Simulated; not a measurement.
# Sn6Gd2, PBE +U: a self-consistent calculation at fixed positions

Program: an electronic-structure code (development build), plane waves with its own PAW datasets. The cell matches entry 1523859 of the Crystallography Open Database, at 1.047 times its volume per atom.

## Input

Lengths are in Å, energies in eV and positions fractional. Keys for the starting density, mixing and convergence are left out.

```yaml
crystal:
  lattice:
    - [9.4843685, 0.0, 0.0]
    - [0.0, 4.74218425, 0.0]
    - [0.0, 0.0, 4.74218425]
  atoms:
    - { symbol: Sn, position: [0.0, 0.5, 0.5] }
    - { symbol: Sn, position: [0.5, 0.5, 0.5] }
    - { symbol: Sn, position: [0.25, 0.0, 0.5] }
    - { symbol: Sn, position: [0.75, 0.0, 0.5] }
    - { symbol: Sn, position: [0.25, 0.5, 0.0] }
    - { symbol: Sn, position: [0.75, 0.5, 0.0] }
    - { symbol: Gd, position: [0.0, 0.0, 0.0], spin: 7.0 }
    - { symbol: Gd, position: [0.5, 0.0, 0.0], spin: -7.0 }
kpoints:
  mp_grid: { grid: [2, 4, 4], shift: [0.0, 0.0, 0.0] }
magnetization:
  spin_polarized: true
scf:
  occupations: { method: cold, width: 0.0387 }
hamiltonian:
  pseudopotentials: { kind: paw }
  xc: pbe
  hubbard:
    projectors: all-electron-ortho-atomic
    sites: [{ species: Gd, l: f, u_eff: 4.03 }]
basis:
  ecutwfc: 420
```

## Result

- Free energy: -54812.9300 eV per cell, -6851.6163 eV per atom (its zero depends on the PAW datasets)
- Energy extrapolated to zero smearing: -54812.9300 eV per cell
- Valence electrons: 120
- k-points at the start of the run: 12
- Spin: collinear
- Total spin moment of the cell: about 0.0 μB

Electrons near each atom are the smooth valence density's integral over a sphere (radii in Å: Sn 1.40, Gd 1.40). The spheres may overlap, only waves up to 11 Å⁻¹ are summed, and the values aren't ionic charges. The spin moments are the program's own, from other spheres that don't overlap.

| Atom | Electrons | Spin moment, μB |
|---|---|---|
| Sn 1 | 12.21 | -0.03 |
| Sn 2 | 12.21 | 0.03 |
| Sn 3 | 12.20 | 0.00 |
| Sn 4 | 12.20 | 0.00 |
| Sn 5 | 12.20 | 0.00 |
| Sn 6 | 12.20 | 0.00 |
| Gd 7 | 15.67 | 7.16 |
| Gd 8 | 15.67 | -7.16 |

Long-wave Fourier components of the smooth valence density, as its integral over the cell times exp(-iG·r), in electrons:

| h k l | d, Å | Re | Im |
|---|---|---|---|
| 0 0 1 | 4.742 | 5.94 | 0.00 |
| 0 1 0 | 4.742 | 5.94 | 0.00 |
| 2 0 0 | 4.742 | 5.96 | 0.00 |
| 0 1 1 | 3.353 | 4.69 | 0.00 |
| 0 1 -1 | 3.353 | 4.69 | 0.00 |
| 2 0 1 | 3.353 | 4.69 | 0.00 |
| 2 0 -1 | 3.353 | 4.69 | 0.00 |
| 2 1 0 | 3.353 | 4.69 | 0.00 |
| 2 -1 0 | 3.353 | 4.69 | 0.00 |
| 2 1 1 | 2.738 | 63.8 | 0.00 |
| 2 1 -1 | 2.738 | 63.8 | 0.00 |
| 2 -1 1 | 2.738 | 63.8 | 0.00 |
| 2 -1 -1 | 2.738 | 63.8 | 0.00 |
| 0 0 2 | 2.371 | 54.8 | 0.00 |

This state isn't known to be the ground state.
